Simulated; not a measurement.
# F6I2Ir4, a composed functional: a self-consistent calculation at fixed positions

Program: an electronic-structure code (development build), plane waves with its own PAW datasets. The cell is a known structure type with other elements put in, at an estimated volume. It was generated, and needn't be a real material.

## Input

Lengths are in Å, energies in eV and positions fractional. Keys for the starting density, mixing and convergence are left out.

```yaml
crystal:
  lattice:
    - [0.0, 4.039294, 0.0]
    - [6.23868, -2.019647, 0.0]
    - [0.0, 0.0, -8.631206]
  atoms:
    - { symbol: F, position: [0.2085, 0.417, 0.462] }
    - { symbol: F, position: [0.7915, 0.583, 0.962] }
    - { symbol: F, position: [0.2085, 0.417, 0.038] }
    - { symbol: F, position: [0.7915, 0.583, 0.538] }
    - { symbol: I, position: [0.0167, 0.0334, 0.75] }
    - { symbol: I, position: [0.9833, 0.9666, 0.25] }
    - { symbol: F, position: [0.2887, 0.5774, 0.75] }
    - { symbol: F, position: [0.7113, 0.4226, 0.25] }
    - { symbol: Ir, position: [0.362, 0.724, 0.5641] }
    - { symbol: Ir, position: [0.638, 0.276, 0.0641] }
    - { symbol: Ir, position: [0.362, 0.724, 0.9359] }
    - { symbol: Ir, position: [0.638, 0.276, 0.4359] }
kpoints:
  mp_grid: { grid: [5, 3, 2], shift: [0.0, 0.0, 0.0] }
magnetization:
  spin_polarized: false
scf:
  occupations: { method: fermi_dirac }
  lower_state_search: "off"
hamiltonian:
  pseudopotentials: { kind: paw }
  xc:
    exchange: { pbe: { weight: 1.0, kappa: 1.208, mu: 0.2708 } }
    correlation: lyp
basis:
  ecutwfc: 420
```

## Result

- Free energy: -68050.2855 eV per cell, -5670.8571 eV per atom (its zero depends on the PAW datasets)
- Energy extrapolated to zero smearing: -68050.1259 eV per cell
- Valence electrons: 144
- k-points at the start of the run: 16
- Spin: not polarised

Electrons near each atom are the smooth valence density's integral over a sphere (radii in Å: F 0.96, I 1.40, Ir 1.40). The spheres may overlap, only waves up to 11 Å⁻¹ are summed, and the values aren't ionic charges.

| Atom | Electrons |
|---|---|
| F 1 | 6.71 |
| F 2 | 6.71 |
| F 3 | 6.71 |
| F 4 | 6.71 |
| I 5 | 14.98 |
| I 6 | 14.98 |
| F 7 | 6.90 |
| F 8 | 6.90 |
| Ir 9 | 15.87 |
| Ir 10 | 15.87 |
| Ir 11 | 15.87 |
| Ir 12 | 15.87 |

Long-wave Fourier components of the smooth valence density, as its integral over the cell times exp(-iG·r), in electrons:

| h k l | d, Å | Re | Im |
|---|---|---|---|
| 0 1 0 | 6.239 | -15.1 | 0.00 |
| 0 1 1 | 5.056 | -24.5 | 0.00 |
| 0 1 -1 | 5.056 | 24.5 | 0.00 |
| 0 0 2 | 4.316 | 19.4 | 0.00 |
| 1 0 0 | 3.843 | -3.63 | 0.00 |
| 1 -1 0 | 3.843 | -3.63 | 0.00 |
| 0 1 2 | 3.549 | -35.1 | 0.00 |
| 0 1 -2 | 3.549 | -35.1 | 0.00 |
| 1 0 1 | 3.511 | 21.7 | 0.00 |
| 1 0 -1 | 3.511 | -21.7 | 0.00 |
| 1 -1 1 | 3.511 | -21.7 | 0.00 |
| 1 -1 -1 | 3.511 | 21.7 | 0.00 |
| 0 2 0 | 3.119 | -2.46 | 0.00 |
| 0 2 1 | 2.934 | 25.8 | 0.00 |

This state isn't known to be the ground state.
